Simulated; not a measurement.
# Na4I4, PBEsol: a self-consistent calculation at fixed positions

Program: an electronic-structure code (development build), plane waves with its own PAW datasets. The cell is strained, with displaced atoms. It was generated, and needn't be a real material.

## Input

Lengths are in Å, energies in eV and positions fractional. Keys for the starting density, mixing and convergence are left out.

```yaml
crystal:
  lattice:
    - [6.958195, -0.010332, -0.124531]
    - [-0.010279, 7.384131, -0.244787]
    - [-0.129135, -0.253262, 7.603706]
  atoms:
    - { symbol: Na, position: [0.239172, 0.23042, 0.245027] }
    - { symbol: Na, position: [0.7841, 0.749923, 0.252036] }
    - { symbol: Na, position: [0.235501, 0.790451, 0.767872] }
    - { symbol: Na, position: [0.758877, 0.244321, 0.784472] }
    - { symbol: I, position: [0.492056, 0.453567, 0.989385] }
    - { symbol: I, position: [0.467442, 0.042052, 0.491244] }
    - { symbol: I, position: [0.973631, 0.53143, 0.481409] }
    - { symbol: I, position: [0.996965, 0.988737, 0.047774] }
kpoints:
  mp_grid: { grid: [3, 3, 3], shift: [0.5, 0.0, 0.0] }
magnetization:
  spin_polarized: false
scf:
  occupations: { method: fermi_dirac }
  lower_state_search: "off"
hamiltonian:
  pseudopotentials: { kind: paw }
  xc: pbesol
basis:
  ecutwfc: 420
```

## Result

- Free energy: -35641.2616 eV per cell, -4455.1577 eV per atom (its zero depends on the PAW datasets)
- Energy extrapolated to zero smearing: -35641.2616 eV per cell
- Valence electrons: 104
- k-points at the start of the run: 14
- Spin: not polarised

Electrons near each atom are the smooth valence density's integral over a sphere (radii in Å: Na 1.40, I 1.40). The spheres may overlap, only waves up to 11 Å⁻¹ are summed, and the values aren't ionic charges.

| Atom | Electrons |
|---|---|
| Na 1 | 8.28 |
| Na 2 | 8.26 |
| Na 3 | 8.14 |
| Na 4 | 8.19 |
| I 5 | 15.13 |
| I 6 | 15.13 |
| I 7 | 15.14 |
| I 8 | 15.17 |

Long-wave Fourier components of the smooth valence density, as its integral over the cell times exp(-iG·r), in electrons:

| h k l | d, Å | Re | Im |
|---|---|---|---|
| 0 0 1 | 7.588 | 2.16 | -6.57 |
| 0 1 0 | 7.372 | 3.67 | -4.61 |
| 1 0 0 | 6.955 | 3.53 | -1.22 |
| 0 1 -1 | 5.472 | -0.46 | -0.39 |
| 1 0 -1 | 5.219 | -0.63 | 7.68 |
| 0 1 1 | 5.120 | 1.27 | -6.31 |
| 1 -1 0 | 5.071 | 2.34 | -19.5 |
| 1 1 0 | 5.047 | -0.63 | 6.05 |
| 1 0 1 | 5.040 | -0.26 | -6.43 |
| 1 1 -1 | 4.347 | 51.5 | -24.2 |
| 1 -1 1 | 4.256 | 45.3 | -23.1 |
| 1 -1 -1 | 4.177 | 46.8 | 36.0 |
| 1 1 1 | 4.071 | 52.9 | 31.8 |
| 0 0 2 | 3.794 | 17.9 | 3.27 |

This state isn't known to be the ground state.
